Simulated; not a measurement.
# Al2O2Cl2, revPBE: a self-consistent calculation at fixed positions

Program: an electronic-structure code (development build), plane waves with its own PAW datasets. The cell matches entry 9009194 of the Crystallography Open Database, at 0.985 times its volume per atom.

## Input

Lengths are in Å, energies in eV and positions fractional. Keys for the starting density, mixing and convergence are left out.

```yaml
crystal:
  lattice:
    - [3.601736, 0.0, 0.0]
    - [0.0, 3.591787, 0.0]
    - [0.0, 0.0, 7.631303]
  atoms:
    - { symbol: Al, position: [0.0, 0.5, 0.07] }
    - { symbol: Al, position: [0.5, 0.0, 0.93] }
    - { symbol: O, position: [0.0, 0.0, 0.94] }
    - { symbol: O, position: [0.5, 0.5, 0.06] }
    - { symbol: Cl, position: [0.0, 0.0, 0.3] }
    - { symbol: Cl, position: [0.5, 0.5, 0.7] }
kpoints:
  mp_grid: { grid: [5, 5, 3], shift: [0.0, 0.0, 0.5] }
magnetization:
  spin_polarized: false
scf:
  occupations: { method: fermi_dirac }
  lower_state_search: "off"
hamiltonian:
  pseudopotentials: { kind: paw }
  xc: revpbe
basis:
  ecutwfc: 420
```

## Result

- Free energy: -4388.2102 eV per cell, -731.3684 eV per atom (its zero depends on the PAW datasets)
- Energy extrapolated to zero smearing: -4388.2102 eV per cell
- Valence electrons: 32
- k-points at the start of the run: 18
- Spin: not polarised

Electrons near each atom are the smooth valence density's integral over a sphere (radii in Å: Al 1.40, O 0.95, Cl 1.28). The spheres may overlap, only waves up to 11 Å⁻¹ are summed, and the values aren't ionic charges.

| Atom | Electrons |
|---|---|
| Al 1 | 3.25 |
| Al 2 | 3.25 |
| O 3 | 5.89 |
| O 4 | 5.89 |
| Cl 5 | 6.24 |
| Cl 6 | 6.24 |

Long-wave Fourier components of the smooth valence density, as its integral over the cell times exp(-iG·r), in electrons:

| h k l | d, Å | Re | Im |
|---|---|---|---|
| 0 0 1 | 7.631 | 10.7 | 0.00 |
| 0 0 2 | 3.816 | 0.93 | 0.00 |
| 1 0 1 | 3.257 | 0.00 | -4.43 |
| 1 0 -1 | 3.257 | 0.00 | 4.43 |
| 0 1 1 | 3.250 | 0.00 | -3.56 |
| 0 1 -1 | 3.250 | 0.00 | 3.56 |
| 1 0 2 | 2.619 | 0.00 | 8.40 |
| 1 0 -2 | 2.619 | 0.00 | -8.40 |
| 0 1 2 | 2.615 | 0.00 | 9.16 |
| 0 1 -2 | 2.615 | 0.00 | -9.16 |
| 0 0 3 | 2.544 | 7.68 | 0.00 |
| 1 1 0 | 2.543 | 13.2 | 0.00 |
| 1 -1 0 | 2.543 | 13.2 | 0.00 |
| 1 1 1 | 2.413 | 5.68 | 0.00 |

This state isn't known to be the ground state.
